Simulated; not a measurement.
# Se2F2Cu2, PBE: a self-consistent calculation at fixed positions

Program: an electronic-structure code (development build), plane waves with its own PAW datasets. The cell is a known structure type with other elements put in, then strained and with its atoms displaced. It was generated, and needn't be a real material.

## Input

Lengths are in Å, energies in eV and positions fractional. Keys for the starting density, mixing and convergence are left out.

```yaml
crystal:
  lattice:
    - [3.494339, -0.007439, 0.015058]
    - [-0.007439, 3.663465, -0.11109]
    - [0.027026, -0.199386, 6.415026]
  atoms:
    - { symbol: Se, position: [0.243443, 0.302297, 0.660608] }
    - { symbol: Se, position: [0.757829, 0.782951, 0.372711] }
    - { symbol: F, position: [0.688336, 0.235724, 0.967253] }
    - { symbol: F, position: [0.266195, 0.689406, 0.004223] }
    - { symbol: Cu, position: [0.25649, 0.218108, 0.203946] }
    - { symbol: Cu, position: [0.654626, 0.712635, 0.818481] }
kpoints:
  mp_grid: { grid: [5, 5, 3], shift: [0.0, 0.5, 0.0] }
magnetization:
  spin_polarized: false
scf:
  occupations: { method: fermi_dirac }
  lower_state_search: "off"
hamiltonian:
  pseudopotentials: { kind: paw }
  xc: pbe
basis:
  ecutwfc: 420
```

## Result

- Free energy: -25801.4146 eV per cell, -4300.2358 eV per atom (its zero depends on the PAW datasets)
- Energy extrapolated to zero smearing: -25801.3467 eV per cell
- Valence electrons: 84
- k-points at the start of the run: 38
- Spin: not polarised

Electrons near each atom are the smooth valence density's integral over a sphere (radii in Å: Se 1.40, F 0.96, Cu 1.40). The spheres may overlap, only waves up to 11 Å⁻¹ are summed, and the values aren't ionic charges.

| Atom | Electrons |
|---|---|
| Se 1 | 14.85 |
| Se 2 | 14.78 |
| F 3 | 6.73 |
| F 4 | 6.75 |
| Cu 5 | 18.25 |
| Cu 6 | 19.03 |

Long-wave Fourier components of the smooth valence density, as its integral over the cell times exp(-iG·r), in electrons:

| h k l | d, Å | Re | Im |
|---|---|---|---|
| 0 0 1 | 6.406 | 7.74 | 2.15 |
| 0 1 0 | 3.658 | -3.61 | -0.14 |
| 1 0 0 | 3.494 | -11.0 | -3.07 |
| 0 1 -1 | 3.264 | 7.17 | 10.3 |
| 0 0 2 | 3.203 | -16.7 | 6.16 |
| 0 1 1 | 3.096 | -10.8 | -10.8 |
| 1 0 1 | 3.078 | -15.9 | -8.79 |
| 1 0 -1 | 3.057 | 2.34 | 5.96 |
| 1 -1 0 | 2.531 | 34.7 | 7.33 |
| 1 1 0 | 2.522 | -31.3 | -3.31 |
| 0 1 -2 | 2.487 | 31.5 | 4.93 |
| 1 -1 1 | 2.394 | -19.5 | -2.05 |
| 1 1 -1 | 2.376 | 6.39 | -8.16 |
| 1 0 2 | 2.371 | -31.3 | 1.10 |

This state isn't known to be the ground state.
